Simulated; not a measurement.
# Nb3Se8Ga, a composed functional: a self-consistent calculation at fixed positions

Program: an electronic-structure code (development build), plane waves with its own PAW datasets. The cell is a crystal's, with a point defect. It was generated, and needn't be a real material.

## Input

Lengths are in Å, energies in eV and positions fractional. Keys for the starting density, mixing and convergence are left out.

```yaml
crystal:
  lattice:
    - [0.124209, 5.128777, 5.375494]
    - [5.042743, 0.111842, 5.387861]
    - [5.011931, 5.110332, 0.142654]
  atoms:
    - { symbol: Nb, position: [0.397493, 0.388584, 0.403747] }
    - { symbol: Nb, position: [0.800475, 0.404828, 0.395884] }
    - { symbol: Nb, position: [0.394765, 0.405759, 0.803533] }
    - { symbol: Se, position: [0.633621, 0.649151, 0.629075] }
    - { symbol: Se, position: [0.103414, 0.636414, 0.627378] }
    - { symbol: Se, position: [0.63277, 0.629188, 0.098074] }
    - { symbol: Se, position: [0.63705, 0.092931, 0.621526] }
    - { symbol: Se, position: [0.146392, 0.128962, 0.132693] }
    - { symbol: Se, position: [0.599197, 0.137467, 0.136632] }
    - { symbol: Se, position: [0.137731, 0.142286, 0.592278] }
    - { symbol: Se, position: [0.132904, 0.595479, 0.141907] }
    - { symbol: Ga, position: [0.993202, 0.004345, 0.006502] }
kpoints:
  mp_grid: { grid: [3, 3, 3], shift: [0.0, 0.5, 0.5] }
magnetization:
  spin_polarized: false
scf:
  occupations: { method: fermi_dirac, width: 0.0525 }
  lower_state_search: "off"
hamiltonian:
  pseudopotentials: { kind: paw }
  xc: { exchange: slater, correlation: pbe }
total_charge: -1
basis:
  ecutwfc: 420
```

## Result

- Free energy: -59621.8293 eV per cell, -4968.4858 eV per atom (its zero depends on the PAW datasets)
- Energy extrapolated to zero smearing: -59621.7944 eV per cell
- Valence electrons: 181
- k-points at the start of the run: 14
- Spin: not polarised

Electrons near each atom are the smooth valence density's integral over a sphere (radii in Å: Nb 1.40, Se 1.40, Ga 1.40). The spheres may overlap, only waves up to 11 Å⁻¹ are summed, and the values aren't ionic charges.

| Atom | Electrons |
|---|---|
| Nb 1 | 11.68 |
| Nb 2 | 11.52 |
| Nb 3 | 11.50 |
| Se 4 | 15.02 |
| Se 5 | 15.21 |
| Se 6 | 15.08 |
| Se 7 | 15.31 |
| Se 8 | 15.01 |
| Se 9 | 15.13 |
| Se 10 | 15.04 |
| Se 11 | 15.15 |
| Ga 12 | 12.31 |

Long-wave Fourier components of the smooth valence density, as its integral over the cell times exp(-iG·r), in electrons:

| h k l | d, Å | Re | Im |
|---|---|---|---|
| 1 1 1 | 6.042 | 0.97 | 0.16 |
| 0 1 0 | 5.869 | -13.8 | -18.7 |
| 1 0 0 | 5.847 | -3.36 | -3.41 |
| 0 0 1 | 5.827 | -4.76 | -5.37 |
| 1 1 0 | 5.307 | 5.31 | 10.3 |
| 1 0 1 | 5.062 | 8.24 | -9.20 |
| 0 1 1 | 4.963 | 5.38 | 8.38 |
| 2 1 1 | 3.709 | 6.01 | 3.39 |
| 1 2 1 | 3.680 | 21.1 | 1.81 |
| 0 1 -1 | 3.619 | 20.8 | 3.84 |
| 1 1 2 | 3.576 | 5.81 | 0.64 |
| 1 0 -1 | 3.572 | 5.69 | 0.49 |
| 1 -1 0 | 3.512 | 20.3 | -3.39 |
| 2 2 1 | 3.222 | 11.5 | 3.20 |

This state isn't known to be the ground state.
